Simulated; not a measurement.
# Co4As2, HSE06: a self-consistent calculation at fixed positions

Program: an electronic-structure code (development build), plane waves with its own PAW datasets. The cell is a known structure type with other elements put in, at an estimated volume. It was generated, and needn't be a real material.

## Input

Lengths are in Å, energies in eV and positions fractional. Keys for the starting density, mixing and convergence are left out.

```yaml
crystal:
  lattice:
    - [0.0, 3.509519, 3.509519]
    - [3.509519, 0.0, 3.509519]
    - [3.509519, 3.509519, 0.0]
  atoms:
    - { symbol: Co, position: [0.625, 0.625, 0.625] }
    - { symbol: Co, position: [0.125, 0.625, 0.625] }
    - { symbol: Co, position: [0.625, 0.625, 0.125] }
    - { symbol: Co, position: [0.625, 0.125, 0.625] }
    - { symbol: As, position: [0.0, 0.0, 0.0] }
    - { symbol: As, position: [0.25, 0.25, 0.25] }
kpoints:
  mp_grid: { grid: [3, 3, 3], shift: [0, 0, 0] }
magnetization:
  spin_polarized: false
scf:
  occupations: { method: fermi_dirac }
hamiltonian:
  pseudopotentials: { kind: paw }
  xc: hse06
basis:
  ecutwfc: 420
```

## Result

The hybrid ran on the mesh above. Its free energy and density were then corrected to a 5×5×5 mesh, by adding the change that a PBE run showed between the two meshes.

- Free energy: -30203.5530 eV per cell, -5033.9255 eV per atom (its zero depends on the PAW datasets)
- Valence electrons: 98
- k-points at the start of the run: 4
- Spin: not polarised

Electrons near each atom are the smooth valence density's integral over a sphere (radii in Å: Co 1.39, As 1.40). The spheres may overlap, only waves up to 11 Å⁻¹ are summed, and the values aren't ionic charges.

| Atom | Electrons |
|---|---|
| Co 1 | 16.70 |
| Co 2 | 16.70 |
| Co 3 | 16.70 |
| Co 4 | 16.70 |
| As 5 | 13.56 |
| As 6 | 13.56 |

Long-wave Fourier components of the smooth valence density, as its integral over the cell times exp(-iG·r), in electrons:

| h k l | d, Å | Re | Im |
|---|---|---|---|
| 0 0 1 | 4.052 | -8.52 | 8.52 |
| 0 1 0 | 4.052 | -8.52 | 8.52 |
| 1 0 0 | 4.052 | -8.52 | 8.52 |
| 1 1 1 | 4.052 | -8.52 | -8.52 |
| 0 1 -1 | 2.482 | 17.3 | 0.00 |
| 1 0 -1 | 2.482 | 17.3 | 0.00 |
| 1 2 1 | 2.482 | 17.3 | 0.00 |
| 1 -1 0 | 2.482 | 17.3 | 0.00 |
| 2 1 1 | 2.482 | 17.3 | 0.00 |
| 1 1 2 | 2.482 | 17.3 | 0.00 |
| 0 1 2 | 2.116 | 21.8 | 21.8 |
| 0 2 1 | 2.116 | 21.8 | 21.8 |
| 1 0 2 | 2.116 | 21.8 | 21.8 |
| 1 2 0 | 2.116 | 21.8 | 21.8 |

This state isn't known to be the ground state.
